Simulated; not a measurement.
# Cr2Ce2S4N2, PBE: a self-consistent calculation at fixed positions

Program: an electronic-structure code (development build), plane waves with its own PAW datasets. The cell is a known structure type with other elements put in, then strained and with its atoms displaced. It was generated, and needn't be a real material.

## Input

Lengths are in Å, energies in eV and positions fractional. Keys for the starting density, mixing and convergence are left out.

```yaml
crystal:
  lattice:
    - [-0.028176, 0.01132, 3.860912]
    - [-0.001998, -8.079875, -0.024381]
    - [5.946141, 0.014386, 1.886636]
  atoms:
    - { symbol: Cr, position: [0.493942, 0.499104, 0.993724] }
    - { symbol: Cr, position: [0.007043, 0.00188, 0.993643] }
    - { symbol: Ce, position: [0.254865, 0.787534, 0.475322] }
    - { symbol: Ce, position: [0.738019, 0.207122, 0.547679] }
    - { symbol: S, position: [0.539179, 0.811874, 0.907996] }
    - { symbol: S, position: [0.427477, 0.188256, 0.10322] }
    - { symbol: "N", position: [0.837345, 0.946463, 0.324398] }
    - { symbol: "N", position: [0.158355, 0.052397, 0.670703] }
    - { symbol: S, position: [0.863811, 0.526484, 0.274124] }
    - { symbol: S, position: [0.146039, 0.464983, 0.734988] }
kpoints:
  mp_grid: { grid: [5, 3, 3], shift: [0.5, 0.0, 0.5] }
magnetization:
  spin_polarized: false
scf:
  occupations: { method: fermi_dirac }
  lower_state_search: "off"
hamiltonian:
  pseudopotentials: { kind: paw }
  xc: pbe
basis:
  ecutwfc: 420
```

## Result

- Free energy: -24291.9176 eV per cell, -2429.1918 eV per atom (its zero depends on the PAW datasets)
- Energy extrapolated to zero smearing: -24291.5822 eV per cell
- Valence electrons: 86
- k-points at the start of the run: 23
- Spin: not polarised

Electrons near each atom are the smooth valence density's integral over a sphere (radii in Å: Cr 1.40, Ce 1.40, S 1.32, N 1.02). The spheres may overlap, only waves up to 11 Å⁻¹ are summed, and the values aren't ionic charges.

| Atom | Electrons |
|---|---|
| Cr 1 | 13.08 |
| Cr 2 | 13.48 |
| Ce 3 | 9.24 |
| Ce 4 | 9.27 |
| S 5 | 5.27 |
| S 6 | 5.26 |
| N 7 | 4.71 |
| N 8 | 4.79 |
| S 9 | 5.27 |
| S 10 | 5.32 |

Long-wave Fourier components of the smooth valence density, as its integral over the cell times exp(-iG·r), in electrons:

| h k l | d, Å | Re | Im |
|---|---|---|---|
| 0 1 0 | 8.080 | 7.68 | -0.40 |
| 0 0 1 | 5.960 | 9.67 | 1.92 |
| 0 1 -1 | 4.800 | -6.99 | -0.56 |
| 0 1 1 | 4.792 | -0.96 | -0.13 |
| 0 2 0 | 4.040 | 18.2 | -0.08 |
| 1 0 0 | 3.689 | 1.51 | -1.65 |
| 1 0 1 | 3.657 | 0.04 | -1.43 |
| 1 -1 0 | 3.362 | 12.0 | 0.14 |
| 1 1 0 | 3.349 | 22.8 | -0.11 |
| 0 2 -1 | 3.347 | 21.4 | 0.09 |
| 0 2 1 | 3.341 | 22.2 | 0.44 |
| 1 -1 1 | 3.340 | 22.1 | 0.36 |
| 1 1 1 | 3.324 | 10.7 | 1.30 |
| 0 0 2 | 2.980 | 19.3 | 0.36 |

This state isn't known to be the ground state.
